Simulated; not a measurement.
# Sb2Mn2Rb2, PBE: a self-consistent calculation at fixed positions

Program: an electronic-structure code (development build), plane waves with its own PAW datasets. The cell is a known structure type with other elements put in, then strained and with its atoms displaced. It was generated, and needn't be a real material.

## Input

Lengths are in Å, energies in eV and positions fractional. Keys for the starting density, mixing and convergence are left out.

```yaml
crystal:
  lattice:
    - [4.622634, -0.003167, -0.001255]
    - [-0.003167, 4.632407, 0.004254]
    - [-0.0023, 0.007797, 8.477589]
  atoms:
    - { symbol: Sb, position: [0.069214, 0.461769, 0.156984] }
    - { symbol: Sb, position: [0.472922, 0.038366, 0.873036] }
    - { symbol: Mn, position: [0.077772, 0.956872, 0.017112] }
    - { symbol: Mn, position: [0.491205, 0.444965, 0.010375] }
    - { symbol: Rb, position: [0.985382, 0.439388, 0.652568] }
    - { symbol: Rb, position: [0.482852, 0.991421, 0.369012] }
kpoints:
  mp_grid: { grid: [4, 4, 2], shift: [0.0, 0.5, 0.0] }
magnetization:
  spin_polarized: false
scf:
  occupations: { method: fermi_dirac }
  lower_state_search: "off"
hamiltonian:
  pseudopotentials: { kind: paw }
  xc: pbe
basis:
  ecutwfc: 420
```

## Result

- Free energy: -27297.9265 eV per cell, -4549.6544 eV per atom (its zero depends on the PAW datasets)
- Energy extrapolated to zero smearing: -27297.7627 eV per cell
- Valence electrons: 78
- k-points at the start of the run: 16
- Spin: not polarised

Electrons near each atom are the smooth valence density's integral over a sphere (radii in Å: Sb 1.40, Mn 1.40, Rb 1.40). The spheres may overlap, only waves up to 11 Å⁻¹ are summed, and the values aren't ionic charges.

| Atom | Electrons |
|---|---|
| Sb 1 | 13.36 |
| Sb 2 | 13.55 |
| Mn 3 | 14.63 |
| Mn 4 | 14.75 |
| Rb 5 | 7.47 |
| Rb 6 | 7.48 |

Long-wave Fourier components of the smooth valence density, as the integral over the cell of the density times exp(-iG·r), in electrons:

| h k l | d, Å | Re | Im |
|---|---|---|---|
| 0 0 1 | 8.478 | 36.0 | -3.45 |
| 0 1 0 | 4.632 | 0.72 | -8.50 |
| 1 0 0 | 4.623 | -2.40 | -13.8 |
| 0 0 2 | 4.239 | 16.8 | -2.94 |
| 0 1 1 | 4.068 | 2.70 | 4.50 |
| 0 1 -1 | 4.062 | -0.71 | -10.8 |
| 1 0 -1 | 4.059 | 1.12 | -2.36 |
| 1 0 1 | 4.058 | -7.01 | -17.9 |
| 1 -1 0 | 3.274 | -6.88 | -7.52 |
| 1 1 0 | 3.270 | -6.80 | 1.64 |
| 0 1 2 | 3.130 | 2.98 | 24.9 |
| 1 0 -2 | 3.125 | -3.28 | 21.5 |
| 0 1 -2 | 3.124 | 5.83 | -23.7 |
| 1 0 2 | 3.123 | -7.87 | -29.8 |

This state isn't known to be the ground state. Spin polarisation was switched off, and a magnetic state may lie much lower.
